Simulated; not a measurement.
# BaSi6, r2SCAN with spin-orbit coupling: a self-consistent calculation at fixed positions

Program: an electronic-structure code (development build), plane waves with its own PAW datasets. The cell is a known structure type with other elements put in, at an estimated volume. It was generated, and needn't be a real material.

## Input

Lengths are in Å, energies in eV and positions fractional. Keys for the starting density, mixing and convergence are left out.

```yaml
crystal:
  lattice:
    - [5.193591, 0.0, 0.0]
    - [0.0, 5.193591, 0.0]
    - [0.0, 0.0, 5.193591]
  atoms:
    - { symbol: Ba, position: [0.0, 0.0, 0.0] }
    - { symbol: Si, position: [0.207, 0.5, 0.5] }
    - { symbol: Si, position: [0.5, 0.207, 0.5] }
    - { symbol: Si, position: [0.793, 0.5, 0.5] }
    - { symbol: Si, position: [0.5, 0.793, 0.5] }
    - { symbol: Si, position: [0.5, 0.5, 0.207] }
    - { symbol: Si, position: [0.5, 0.5, 0.793] }
kpoints:
  mp_grid: { grid: [4, 4, 4], shift: [0.5, 0.5, 0.5] }
magnetization:
  noncollinear: true
  spin_orbit: true
scf:
  occupations: { method: fermi_dirac }
hamiltonian:
  pseudopotentials: { kind: paw_fr }
  xc: r2scan
basis:
  ecutwfc: 500
```

## Result

- Free energy: -9776.4413 eV per cell, -1396.6345 eV per atom (its zero depends on the PAW datasets)
- Energy extrapolated to zero smearing: -9776.3974 eV per cell
- Valence electrons: 34
- k-points at the start of the run: 4
- Spin: spinor wavefunctions, with every site's spin moment under 0.01 μB

Electrons near each atom are the smooth valence density's integral over a sphere (radii in Å: Ba 1.40, Si 1.40). The spheres may overlap, only waves up to 11 Å⁻¹ are summed, and the values aren't ionic charges.

| Atom | Electrons |
|---|---|
| Ba 1 | 7.31 |
| Si 2 | 4.49 |
| Si 3 | 4.49 |
| Si 4 | 4.49 |
| Si 5 | 4.49 |
| Si 6 | 4.49 |
| Si 7 | 4.49 |

Long-wave Fourier components of the smooth valence density, as its integral over the cell times exp(-iG·r), in electrons:

| h k l | d, Å | Re | Im |
|---|---|---|---|
| 0 0 1 | 5.194 | -2.71 | 0.00 |
| 0 1 0 | 5.194 | -2.71 | 0.00 |
| 1 0 0 | 5.194 | -2.71 | 0.00 |
| 0 1 1 | 3.672 | 6.25 | 0.00 |
| 0 1 -1 | 3.672 | 6.25 | 0.00 |
| 1 0 1 | 3.672 | 6.25 | 0.00 |
| 1 0 -1 | 3.672 | 6.25 | 0.00 |
| 1 1 0 | 3.672 | 6.25 | 0.00 |
| 1 -1 0 | 3.672 | 6.25 | 0.00 |
| 1 1 1 | 2.998 | 4.96 | 0.00 |
| 1 1 -1 | 2.998 | 4.96 | 0.00 |
| 1 -1 1 | 2.998 | 4.96 | 0.00 |
| 1 -1 -1 | 2.998 | 4.96 | 0.00 |
| 0 0 2 | 2.597 | 4.18 | 0.00 |

This state isn't known to be the ground state.
